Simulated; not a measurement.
# Ni2O4Cl2Co3, r2SCAN: a self-consistent calculation at fixed positions

Program: an electronic-structure code (development build), plane waves with its own PAW datasets. The cell is a crystal's, with a point defect. It was generated, and needn't be a real material.

## Input

Lengths are in Å, energies in eV and positions fractional. Keys for the starting density, mixing and convergence are left out.

```yaml
crystal:
  lattice:
    - [-0.00848, 3.463537, -5.9e-05]
    - [3.444298, -0.00848, 0.015093]
    - [1.670165, 1.727717, -10.830095]
  atoms:
    - { symbol: Ni, position: [0.915587, 0.92961, 0.152373] }
    - { symbol: Ni, position: [0.053591, 0.101598, 0.835167] }
    - { symbol: O, position: [0.971205, 0.018266, 0.999322] }
    - { symbol: O, position: [0.376355, 0.913505, 0.177321] }
    - { symbol: O, position: [0.587524, 0.087273, 0.832422] }
    - { symbol: O, position: [0.107735, 0.557684, 0.82906] }
    - { symbol: Cl, position: [0.831291, 0.785365, 0.403903] }
    - { symbol: Cl, position: [0.19805, 0.207722, 0.596447] }
    - { symbol: Co, position: [0.471571, 0.478974, 0.99897] }
    - { symbol: Co, position: [0.335767, 0.324647, 0.320041] }
    - { symbol: Co, position: [0.631795, 0.67273, 0.6918] }
kpoints:
  mp_grid: { grid: [5, 5, 2], shift: [0.0, 0.5, 0.0] }
magnetization:
  spin_polarized: false
scf:
  occupations: { method: fermi_dirac }
  lower_state_search: "off"
hamiltonian:
  pseudopotentials: { kind: paw }
  xc: r2scan
basis:
  ecutwfc: 500
```

## Result

- Free energy: -31513.7016 eV per cell, -2864.8820 eV per atom (its zero depends on the PAW datasets)
- Energy extrapolated to zero smearing: -31513.3994 eV per cell
- Valence electrons: 125
- k-points at the start of the run: 26
- Spin: not polarised

Electrons near each atom are the smooth valence density's integral over a sphere (radii in Å: Ni 1.38, O 0.95, Cl 1.28, Co 1.39). The spheres may overlap, only waves up to 11 Å⁻¹ are summed, and the values aren't ionic charges.

| Atom | Electrons |
|---|---|
| Ni 1 | 19.27 |
| Ni 2 | 20.67 |
| O 3 | 5.80 |
| O 4 | 5.79 |
| O 5 | 5.87 |
| O 6 | 5.91 |
| Cl 7 | 6.24 |
| Cl 8 | 6.25 |
| Co 9 | 15.89 |
| Co 10 | 16.04 |
| Co 11 | 16.07 |

Long-wave Fourier components of the smooth valence density, as its integral over the cell times exp(-iG·r), in electrons:

| h k l | d, Å | Re | Im |
|---|---|---|---|
| 0 0 1 | 10.837 | 25.8 | 6.35 |
| 0 0 2 | 5.419 | -18.7 | 5.71 |
| 0 0 3 | 3.612 | 2.65 | -5.40 |
| 1 0 1 | 3.420 | -0.57 | 1.76 |
| 1 0 0 | 3.420 | 1.13 | -4.77 |
| 0 1 0 | 3.406 | 9.29 | -3.13 |
| 0 1 1 | 3.397 | 7.54 | -6.64 |
| 1 0 2 | 3.123 | 12.2 | 4.05 |
| 1 0 -1 | 3.123 | 14.8 | -1.23 |
| 0 1 -1 | 3.120 | 11.6 | 3.28 |
| 0 1 2 | 3.098 | 14.0 | -8.54 |
| 0 0 4 | 2.709 | -10.9 | -5.48 |
| 0 1 -2 | 2.708 | -34.2 | 3.33 |
| 1 0 3 | 2.706 | -25.5 | -4.24 |

This state isn't known to be the ground state.
